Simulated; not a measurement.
# Ag3Bi3Se6, PBE: a self-consistent calculation at fixed positions

Program: an electronic-structure code (development build), plane waves with its own PAW datasets. The cell is a slab in vacuum. It was generated, and needn't be a real material.

## Input

Lengths are in Å, energies in eV and positions fractional. Keys for the starting density, mixing and convergence are left out.

```yaml
crystal:
  lattice:
    - [4.144034, 0.0, 0.0]
    - [-2.627082, -20.010991, 0.0]
    - [0.0, 0.0, 20.28192476]
  atoms:
    - { symbol: Ag, position: [0.096486, 0.996955, 0.43318865] }
    - { symbol: Bi, position: [0.248695, 0.489664, 0.52288356] }
    - { symbol: Ag, position: [0.880865, 0.649599, 0.49368492] }
    - { symbol: Ag, position: [0.679769, 0.304484, 0.54571367] }
    - { symbol: Bi, position: [0.067175, 0.128288, 0.57098121] }
    - { symbol: Bi, position: [0.378686, 0.822563, 0.46463903] }
    - { symbol: Se, position: [0.175475, 0.249608, 0.46686263] }
    - { symbol: Se, position: [0.402731, 0.70918, 0.55002421] }
    - { symbol: Se, position: [0.058712, 0.892518, 0.54481731] }
    - { symbol: Se, position: [0.626105, 0.054267, 0.49253052] }
    - { symbol: Se, position: [0.741088, 0.388437, 0.44053232] }
    - { symbol: Se, position: [0.433635, 0.573985, 0.42901879] }
kpoints:
  mp_grid: { grid: [5, 1, 1], shift: [0.5, 0.0, 0.0] }
magnetization:
  spin_polarized: false
scf:
  occupations: { method: fermi_dirac }
hamiltonian:
  pseudopotentials: { kind: paw }
  xc: pbe
basis:
  ecutwfc: 420
```

## Result

- Free energy: -92771.3863 eV per cell, -7730.9489 eV per atom (its zero depends on the PAW datasets)
- Energy extrapolated to zero smearing: -92771.2147 eV per cell
- Valence electrons: 198
- k-points at the start of the run: 3
- Spin: not polarised

Electrons near each atom are the smooth valence density's integral over a sphere (radii in Å: Ag 1.40, Bi 1.40, Se 1.40). The spheres may overlap, only waves up to 11 Å⁻¹ are summed, and the values aren't ionic charges.

| Atom | Electrons |
|---|---|
| Ag 1 | 17.89 |
| Bi 2 | 12.66 |
| Ag 3 | 17.99 |
| Ag 4 | 17.85 |
| Bi 5 | 12.61 |
| Bi 6 | 12.67 |
| Se 7 | 14.66 |
| Se 8 | 14.84 |
| Se 9 | 14.78 |
| Se 10 | 14.91 |
| Se 11 | 14.64 |
| Se 12 | 14.88 |

Long-wave Fourier components of the smooth valence density, as its integral over the cell times exp(-iG·r), in electrons:

| h k l | d, Å | Re | Im |
|---|---|---|---|
| 0 0 1 | 20.282 | -187 | -5.26 |
| 0 1 0 | 20.011 | 0.37 | 0.42 |
| 0 1 1 | 14.245 | 1.46 | 2.98 |
| 0 1 -1 | 14.245 | -1.37 | -4.97 |
| 0 0 2 | 10.141 | 156 | 9.18 |
| 0 2 0 | 10.005 | 1.47 | -5.79 |
| 0 1 2 | 9.046 | -2.97 | -3.96 |
| 0 1 -2 | 9.046 | 0.77 | 8.97 |
| 0 2 1 | 8.973 | 1.89 | -7.84 |
| 0 2 -1 | 8.973 | -2.59 | 18.3 |
| 0 2 2 | 7.122 | -6.03 | 19.0 |
| 0 2 -2 | 7.122 | 0.88 | -26.9 |
| 0 0 3 | 6.761 | -113 | -10.8 |
| 0 3 0 | 6.670 | 29.9 | 8.46 |

This state isn't known to be the ground state.
